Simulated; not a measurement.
# Eu2H2, PBEsol +U: a self-consistent calculation at fixed positions

Program: an electronic-structure code (development build), plane waves with its own PAW datasets. The cell is a known structure type with other elements put in, at an estimated volume. It was generated, and needn't be a real material.

## Input

Lengths are in Å, energies in eV and positions fractional. Keys for the starting density, mixing and convergence are left out.

```yaml
crystal:
  lattice:
    - [2.762426, 2.762426, 5.524852]
    - [-2.762426, 2.762426, 0.0]
    - [2.762426, 2.762426, 0.0]
  atoms:
    - { symbol: Eu, position: [0.0, 0.0, 0.0] }
    - { symbol: Eu, position: [0.5, 0.5, 0.0] }
    - { symbol: H, position: [0.0, 0.5, 0.5] }
    - { symbol: H, position: [0.5, 0.0, 0.5] }
kpoints:
  mp_grid: { grid: [3, 5, 6], shift: [0.0, 0.5, 0.0] }
magnetization:
  spin_polarized: true
  magnetic_field: 2.96
scf:
  occupations: { method: fermi_dirac }
hamiltonian:
  pseudopotentials: { kind: paw }
  xc: pbesol
  hubbard:
    projectors: all-electron-ortho-atomic
    sites: [{ species: Eu, l: f, u_eff: 7.05 }]
basis:
  ecutwfc: 420
```

## Result

- Free energy: -17360.8923 eV per cell, -4340.2231 eV per atom (its zero depends on the PAW datasets)
- Energy extrapolated to zero smearing: -17360.8639 eV per cell
- Valence electrons: 36
- k-points at the start of the run: 46 (the crystal's symmetry wasn't imposed)
- Spin: collinear
- Total spin moment of the cell: about 15.5 μB

Electrons near each atom are the smooth valence density's integral over a sphere (radii in Å: Eu 1.40, H 0.66). The spheres may overlap, only waves up to 11 Å⁻¹ are summed, and the values aren't ionic charges. The spin moments are the program's own, from other spheres that don't overlap.

| Atom | Electrons | Spin moment, μB |
|---|---|---|
| Eu 1 | 14.87 | 6.99 |
| Eu 2 | 14.87 | 6.99 |
| H 3 | 0.57 | 0.03 |
| H 4 | 0.57 | 0.03 |

Long-wave Fourier components of the smooth valence density, as its integral over the cell times exp(-iG·r), in electrons:

| h k l | d, Å | Re | Im |
|---|---|---|---|
| 0 0 1 | 3.190 | 19.1 | 0.00 |
| 1 1 0 | 3.190 | 19.1 | 0.00 |
| 1 -1 0 | 3.190 | 19.1 | 0.00 |
| 2 0 1 | 3.190 | 19.1 | 0.00 |
| 1 1 1 | 2.762 | 19.5 | 0.00 |
| 1 -1 1 | 2.762 | 19.5 | 0.00 |
| 2 0 0 | 2.762 | 19.6 | 0.00 |
| 0 2 0 | 1.953 | 12.5 | 0.00 |
| 1 1 -1 | 1.953 | 12.5 | 0.00 |
| 1 -1 -1 | 1.953 | 12.5 | 0.00 |
| 2 0 2 | 1.953 | 12.5 | 0.00 |
| 3 1 1 | 1.953 | 12.5 | 0.00 |
| 3 -1 1 | 1.953 | 12.5 | 0.00 |
| 0 2 1 | 1.666 | 8.02 | 0.00 |

This state isn't known to be the ground state.
